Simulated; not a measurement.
# F6PdZn, BLYP: a self-consistent calculation at fixed positions

Program: an electronic-structure code (development build), plane waves with its own PAW datasets. The cell is strained, with displaced atoms. It was generated, and needn't be a real material.

## Input

Lengths are in Å, energies in eV and positions fractional. Keys for the starting density, mixing and convergence are left out.

```yaml
crystal:
  lattice:
    - [2.457346, 4.218919, -0.02666]
    - [-2.475261, 4.229262, -0.033473]
    - [0.012252, -2.848066, 4.536922]
  atoms:
    - { symbol: F, position: [0.231996, 0.619985, 0.738256] }
    - { symbol: F, position: [0.912683, 0.264995, 0.768768] }
    - { symbol: F, position: [0.590028, 0.930806, 0.763027] }
    - { symbol: F, position: [0.763394, 0.327209, 0.212573] }
    - { symbol: F, position: [0.073807, 0.759222, 0.200115] }
    - { symbol: F, position: [0.354283, 0.105463, 0.268396] }
    - { symbol: Pd, position: [0.992353, 0.029459, 0.013842] }
    - { symbol: Zn, position: [0.4708, 0.520192, 0.5381] }
kpoints:
  mp_grid: { grid: [5, 5, 4], shift: [0.0, 0.0, 0.0] }
magnetization:
  spin_polarized: false
scf:
  occupations: { method: fermi_dirac }
  lower_state_search: "off"
hamiltonian:
  pseudopotentials: { kind: paw }
  xc: blyp
basis:
  ecutwfc: 420
```

## Result

- Free energy: -15174.4619 eV per cell, -1896.8077 eV per atom (its zero depends on the PAW datasets)
- Energy extrapolated to zero smearing: -15174.4619 eV per cell
- Valence electrons: 72
- k-points at the start of the run: 51
- Spin: not polarised

Electrons near each atom are the smooth valence density's integral over a sphere (radii in Å: F 0.96, Pd 1.40, Zn 1.40). The spheres may overlap, only waves up to 11 Å⁻¹ are summed, and the values aren't ionic charges.

| Atom | Electrons |
|---|---|
| F 1 | 6.82 |
| F 2 | 6.73 |
| F 3 | 6.72 |
| F 4 | 7.00 |
| F 5 | 6.76 |
| F 6 | 6.82 |
| Pd 7 | 19.50 |
| Zn 8 | 12.06 |

Long-wave Fourier components of the smooth valence density, as its integral over the cell times exp(-iG·r), in electrons:

| h k l | d, Å | Re | Im |
|---|---|---|---|
| 0 0 1 | 4.516 | 8.09 | 1.66 |
| 0 1 0 | 4.059 | 6.77 | -3.65 |
| 1 0 0 | 4.051 | 7.23 | -2.21 |
| 1 1 -1 | 4.049 | 6.73 | -1.58 |
| 0 1 -1 | 3.626 | 25.0 | 1.81 |
| 1 0 -1 | 3.609 | 24.9 | 8.82 |
| 1 1 0 | 3.562 | 23.9 | -0.53 |
| 1 1 -2 | 2.661 | 12.5 | 9.56 |
| 1 0 1 | 2.643 | 18.4 | -0.04 |
| 0 1 1 | 2.641 | 13.5 | -6.90 |
| 1 -1 0 | 2.466 | 0.99 | 4.43 |
| 1 2 -1 | 2.450 | 8.27 | 0.35 |
| 2 1 -1 | 2.441 | -0.33 | 0.92 |
| 0 1 -2 | 2.298 | -2.79 | -3.21 |

This state isn't known to be the ground state.
